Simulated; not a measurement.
# HSiGaCa, PBE: a self-consistent calculation at fixed positions

Program: an electronic-structure code (development build), plane waves with its own PAW datasets. The cell matches entry 4124017 of the Crystallography Open Database, at 1.026 times its volume per atom.

## Input

Lengths are in Å, energies in eV and positions fractional. Keys for the starting density, mixing and convergence are left out.

```yaml
crystal:
  lattice:
    - [4.126023, 0.0, 0.0]
    - [-2.063011, 3.573244, 0.0]
    - [0.0, 0.0, 4.803456]
  atoms:
    - { symbol: H, position: [0.6667, 0.3333, 0.925] }
    - { symbol: Si, position: [0.3333, 0.6667, 0.4337] }
    - { symbol: Ga, position: [0.6667, 0.3333, 0.5568] }
    - { symbol: Ca, position: [0.0, 0.0, 0.0] }
kpoints:
  mp_grid: { grid: [5, 5, 4], shift: [0.0, 0.0, 0.5] }
magnetization:
  spin_polarized: false
scf:
  occupations: { method: fermi_dirac }
  lower_state_search: "off"
hamiltonian:
  pseudopotentials: { kind: paw }
  xc: pbe
basis:
  ecutwfc: 420
```

## Result

- Free energy: -6253.0146 eV per cell, -1563.2537 eV per atom (its zero depends on the PAW datasets)
- Energy extrapolated to zero smearing: -6253.0130 eV per cell
- Valence electrons: 28
- k-points at the start of the run: 30
- Spin: not polarised

Electrons near each atom are the smooth valence density's integral over a sphere (radii in Å: H 0.66, Si 1.40, Ga 1.40, Ca 1.40). The spheres may overlap, only waves up to 11 Å⁻¹ are summed, and the values aren't ionic charges.

| Atom | Electrons |
|---|---|
| H 1 | 0.66 |
| Si 2 | 3.37 |
| Ga 3 | 12.25 |
| Ca 4 | 8.44 |

Long-wave Fourier components of the smooth valence density, as its integral over the cell times exp(-iG·r), in electrons:

| h k l | d, Å | Re | Im |
|---|---|---|---|
| 0 0 1 | 4.803 | -4.27 | 3.22 |
| 1 0 0 | 3.573 | 0.13 | 7.78 |
| 0 1 0 | 3.573 | 0.13 | -7.78 |
| 1 -1 0 | 3.573 | 0.12 | -7.78 |
| 0 1 1 | 2.867 | 12.9 | 4.42 |
| 0 1 -1 | 2.867 | 6.33 | 7.41 |
| 1 0 1 | 2.867 | 6.33 | -7.41 |
| 1 0 -1 | 2.867 | 12.9 | -4.42 |
| 1 -1 1 | 2.867 | 12.9 | 4.42 |
| 1 -1 -1 | 2.867 | 6.34 | 7.41 |
| 0 0 2 | 2.402 | 11.2 | -4.45 |
| 1 1 0 | 2.063 | 11.3 | 0.00 |
| 2 -1 0 | 2.063 | 11.3 | 0.00 |
| 1 -2 0 | 2.063 | 11.3 | 0.00 |

This state isn't known to be the ground state.
